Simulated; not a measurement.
# Fe4As4, PBE: a self-consistent calculation at fixed positions

Program: an electronic-structure code (development build), plane waves with its own PAW datasets. The cell is a slab in vacuum. It was generated, and needn't be a real material.

## Input

Lengths are in Å, energies in eV and positions fractional. Keys for the starting density, mixing and convergence are left out.

```yaml
crystal:
  lattice:
    - [6.17168, 0.0, 0.0]
    - [0.004785, -5.437642, 0.0]
    - [0.0, 0.0, 13.858099]
  atoms:
    - { symbol: Fe, position: [0.248821, 0.014541, 0.186538] }
    - { symbol: Fe, position: [0.834979, 0.003119, 0.057961] }
    - { symbol: Fe, position: [0.684442, 0.426285, 0.072766] }
    - { symbol: Fe, position: [0.305971, 0.510239, 0.177505] }
    - { symbol: As, position: [0.587589, 0.207846, 0.175227] }
    - { symbol: As, position: [0.464396, 0.817237, 0.066085] }
    - { symbol: As, position: [0.098914, 0.306407, 0.070028] }
    - { symbol: As, position: [0.919689, 0.665287, 0.178306] }
kpoints:
  mp_grid: { grid: [3, 4, 1], shift: [0.5, 0.5, 0.0] }
magnetization:
  spin_polarized: false
scf:
  occupations: { method: fermi_dirac }
  lower_state_search: "off"
hamiltonian:
  pseudopotentials: { kind: paw }
  xc: pbe
basis:
  ecutwfc: 420
```

## Result

- Free energy: -37339.5651 eV per cell, -4667.4456 eV per atom (its zero depends on the PAW datasets)
- Energy extrapolated to zero smearing: -37339.2874 eV per cell
- Valence electrons: 124
- k-points at the start of the run: 6
- Spin: not polarised

Electrons near each atom are the smooth valence density's integral over a sphere (radii in Å: Fe 1.40, As 1.40). The spheres may overlap, only waves up to 11 Å⁻¹ are summed, and the values aren't ionic charges.

| Atom | Electrons |
|---|---|
| Fe 1 | 15.60 |
| Fe 2 | 15.63 |
| Fe 3 | 16.23 |
| Fe 4 | 15.78 |
| As 5 | 14.75 |
| As 6 | 14.08 |
| As 7 | 14.21 |
| As 8 | 13.97 |

Long-wave Fourier components of the smooth valence density, as its integral over the cell times exp(-iG·r), in electrons:

| h k l | d, Å | Re | Im |
|---|---|---|---|
| 0 0 1 | 13.858 | 81.5 | -79.5 |
| 0 0 2 | 6.929 | 2.05 | -86.7 |
| 1 0 0 | 6.172 | -5.24 | 0.34 |
| 1 0 1 | 5.638 | -10.3 | 12.6 |
| 1 0 -1 | 5.638 | 5.04 | 3.53 |
| 0 1 0 | 5.438 | -0.93 | -8.76 |
| 0 1 1 | 5.062 | -4.14 | -4.10 |
| 0 1 -1 | 5.062 | 5.33 | -9.90 |
| 0 0 3 | 4.619 | -34.7 | -37.1 |
| 1 0 2 | 4.609 | 2.58 | 24.3 |
| 1 0 -2 | 4.609 | 2.26 | 15.2 |
| 0 1 2 | 4.278 | -2.82 | 0.49 |
| 0 1 -2 | 4.278 | 11.2 | -6.33 |
| 1 1 0 | 4.082 | 2.18 | 0.85 |

This state isn't known to be the ground state.
